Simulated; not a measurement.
# Mn4Sn4O12, PBE +U: a self-consistent calculation at fixed positions

Program: an electronic-structure code (development build), plane waves with its own PAW datasets. The cell matches entry 1004021 of the Crystallography Open Database, at 0.982 times its volume per atom.

## Input

Lengths are in Å, energies in eV and positions fractional. Keys for the starting density, mixing and convergence are left out.

```yaml
crystal:
  lattice:
    - [8.92320386, 4.70964704, 0.0]
    - [6.43746571, 6.4084862, 4.39257187]
    - [8.92320386, 1.69883917, 4.39257187]
  atoms:
    - { symbol: Mn, position: [0.18085, 0.18085, 0.18085], spin: 4.5 }
    - { symbol: Mn, position: [0.68085, 0.68085, 0.68085], spin: 4.5 }
    - { symbol: Mn, position: [0.31915, 0.31915, 0.31915], spin: -4.5 }
    - { symbol: Mn, position: [0.81915, 0.81915, 0.81915], spin: -4.5 }
    - { symbol: Sn, position: [0.0756, 0.0756, 0.0756] }
    - { symbol: Sn, position: [0.5756, 0.5756, 0.5756] }
    - { symbol: Sn, position: [0.4244, 0.4244, 0.4244] }
    - { symbol: Sn, position: [0.9244, 0.9244, 0.9244] }
    - { symbol: O, position: [0.145, 0.815, 0.412] }
    - { symbol: O, position: [0.645, 0.315, 0.912] }
    - { symbol: O, position: [0.412, 0.145, 0.815] }
    - { symbol: O, position: [0.912, 0.645, 0.315] }
    - { symbol: O, position: [0.315, 0.912, 0.645] }
    - { symbol: O, position: [0.815, 0.412, 0.145] }
    - { symbol: O, position: [0.355, 0.685, 0.088] }
    - { symbol: O, position: [0.855, 0.185, 0.588] }
    - { symbol: O, position: [0.088, 0.355, 0.685] }
    - { symbol: O, position: [0.588, 0.855, 0.185] }
    - { symbol: O, position: [0.185, 0.588, 0.855] }
    - { symbol: O, position: [0.685, 0.088, 0.355] }
kpoints:
  mp_grid: { grid: [4, 4, 4], shift: [0.5, 0.5, 0.5] }
magnetization:
  spin_polarized: true
scf:
  occupations: { method: fermi_dirac }
hamiltonian:
  pseudopotentials: { kind: paw }
  xc: pbe
  hubbard:
    projectors: all-electron-ortho-atomic
    sites: [{ species: Mn, l: d, u_eff: 6.38 }]
basis:
  ecutwfc: 420
```

## Result

- Free energy: -46497.3870 eV per cell, -2324.8694 eV per atom (its zero depends on the PAW datasets)
- Energy extrapolated to zero smearing: -46497.3870 eV per cell
- Valence electrons: 188
- k-points at the start of the run: 12
- Spin: collinear
- Total spin moment of the cell: about 0.0 μB

Electrons near each atom are the smooth valence density's integral over a sphere (radii in Å: Mn 1.40, Sn 1.40, O 0.95). The spheres may overlap, only waves up to 11 Å⁻¹ are summed, and the values aren't ionic charges. The spin moments are the program's own, from other spheres that don't overlap.

| Atom | Electrons | Spin moment, μB |
|---|---|---|
| Mn 1 | 14.11 | 4.22 |
| Mn 2 | 14.11 | 4.22 |
| Mn 3 | 14.11 | -4.22 |
| Mn 4 | 14.11 | -4.22 |
| Sn 5 | 12.79 | 0.00 |
| Sn 6 | 12.79 | 0.00 |
| Sn 7 | 12.79 | 0.00 |
| Sn 8 | 12.79 | 0.00 |
| O 9 | 5.75 | 0.00 |
| O 10 | 5.75 | 0.00 |
| O 11 | 5.75 | 0.00 |
| O 12 | 5.75 | 0.00 |
| O 13 | 5.75 | 0.00 |
| O 14 | 5.75 | 0.00 |
| O 15 | 5.75 | 0.00 |
| O 16 | 5.75 | 0.00 |
| O 17 | 5.75 | 0.00 |
| O 18 | 5.75 | 0.00 |
| O 19 | 5.75 | 0.00 |
| O 20 | 5.75 | 0.00 |

Long-wave Fourier components of the smooth valence density, as its integral over the cell times exp(-iG·r), in electrons:

| h k l | d, Å | Re | Im |
|---|---|---|---|
| 2 2 2 | 4.805 | -0.46 | 0.00 |
| 0 1 1 | 4.393 | -3.77 | 0.00 |
| 1 0 1 | 4.393 | -3.77 | 0.00 |
| 1 1 0 | 4.393 | -3.77 | 0.00 |
| 1 1 2 | 3.885 | -28.4 | 0.00 |
| 2 1 1 | 3.885 | -28.4 | 0.00 |
| 1 2 1 | 3.885 | -28.4 | 0.00 |
| 2 3 3 | 2.840 | -55.4 | 0.00 |
| 3 2 3 | 2.840 | -55.4 | 0.00 |
| 3 3 2 | 2.840 | -55.4 | 0.00 |
| 1 0 -1 | 2.663 | 44.0 | 0.00 |
| 0 1 -1 | 2.663 | 44.0 | 0.00 |
| 1 -1 0 | 2.663 | 44.0 | 0.00 |
| 3 3 4 | 2.445 | 11.8 | 0.00 |

This state isn't known to be the ground state.
